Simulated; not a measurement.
# B6Si, revPBE with spin-orbit coupling: a self-consistent calculation at fixed positions

Program: an electronic-structure code (development build), plane waves with its own PAW datasets. The cell is a known structure type with other elements put in, at an estimated volume, with no exact symmetry. It was generated, and needn't be a real material.

## Input

Lengths are in Å, energies in eV and positions fractional. Keys for the starting density, mixing and convergence are left out.

```yaml
crystal:
  lattice:
    - [4.21298471, 0.07050706, -0.0259876]
    - [0.07050706, 4.28299432, -0.06384645]
    - [-0.0259876, -0.06384645, 4.21561626]
  atoms:
    - { symbol: B, position: [0.214038, 0.459966, 0.484231] }
    - { symbol: B, position: [0.486708, 0.231993, 0.496261] }
    - { symbol: B, position: [0.784122, 0.497242, 0.500472] }
    - { symbol: B, position: [0.525043, 0.786909, 0.513875] }
    - { symbol: B, position: [0.50166, 0.513061, 0.215798] }
    - { symbol: B, position: [0.501413, 0.495746, 0.772861] }
    - { symbol: Si, position: [0.955878, 0.032197, 0.998386] }
kpoints:
  mp_grid: { grid: [4, 4, 4], shift: [0.5, 0.5, 0.0] }
magnetization:
  noncollinear: true
  spin_orbit: true
scf:
  occupations: { method: fermi_dirac }
hamiltonian:
  pseudopotentials: { kind: paw_fr }
  xc: revpbe
basis:
  ecutwfc: 420
```

## Result

- Free energy: -1573.3743 eV per cell, -224.7678 eV per atom (its zero depends on the PAW datasets)
- Energy extrapolated to zero smearing: -1573.3733 eV per cell
- Valence electrons: 22
- k-points at the start of the run: 32
- Spin: spinor wavefunctions, with every site's spin moment under 0.01 μB

Electrons near each atom are the smooth valence density's integral over a sphere (radii in Å: B 1.15, Si 1.40). The spheres may overlap, only waves up to 11 Å⁻¹ are summed, and the values aren't ionic charges.

| Atom | Electrons |
|---|---|
| B 1 | 3.62 |
| B 2 | 3.82 |
| B 3 | 3.67 |
| B 4 | 3.40 |
| B 5 | 3.53 |
| B 6 | 3.66 |
| Si 7 | 2.40 |

Long-wave Fourier components of the smooth valence density, as its integral over the cell times exp(-iG·r), in electrons:

| h k l | d, Å | Re | Im |
|---|---|---|---|
| 0 1 0 | 4.280 | -5.73 | -0.88 |
| 0 0 1 | 4.214 | -5.67 | -0.02 |
| 1 0 0 | 4.211 | -5.56 | 0.69 |
| 1 1 0 | 3.052 | 2.10 | -0.08 |
| 0 1 -1 | 3.048 | 2.82 | 0.18 |
| 1 0 -1 | 2.996 | 2.69 | 0.27 |
| 1 0 1 | 2.962 | 2.32 | -0.03 |
| 0 1 1 | 2.959 | 2.57 | 0.46 |
| 1 -1 0 | 2.954 | 3.08 | 0.40 |
| 1 1 -1 | 2.507 | 2.00 | -0.04 |
| 1 1 1 | 2.438 | 1.98 | 0.06 |
| 1 -1 1 | 2.433 | 0.96 | 0.21 |
| 1 -1 -1 | 2.405 | 0.70 | 0.16 |
| 0 2 0 | 2.140 | 1.48 | 0.42 |

This state isn't known to be the ground state.
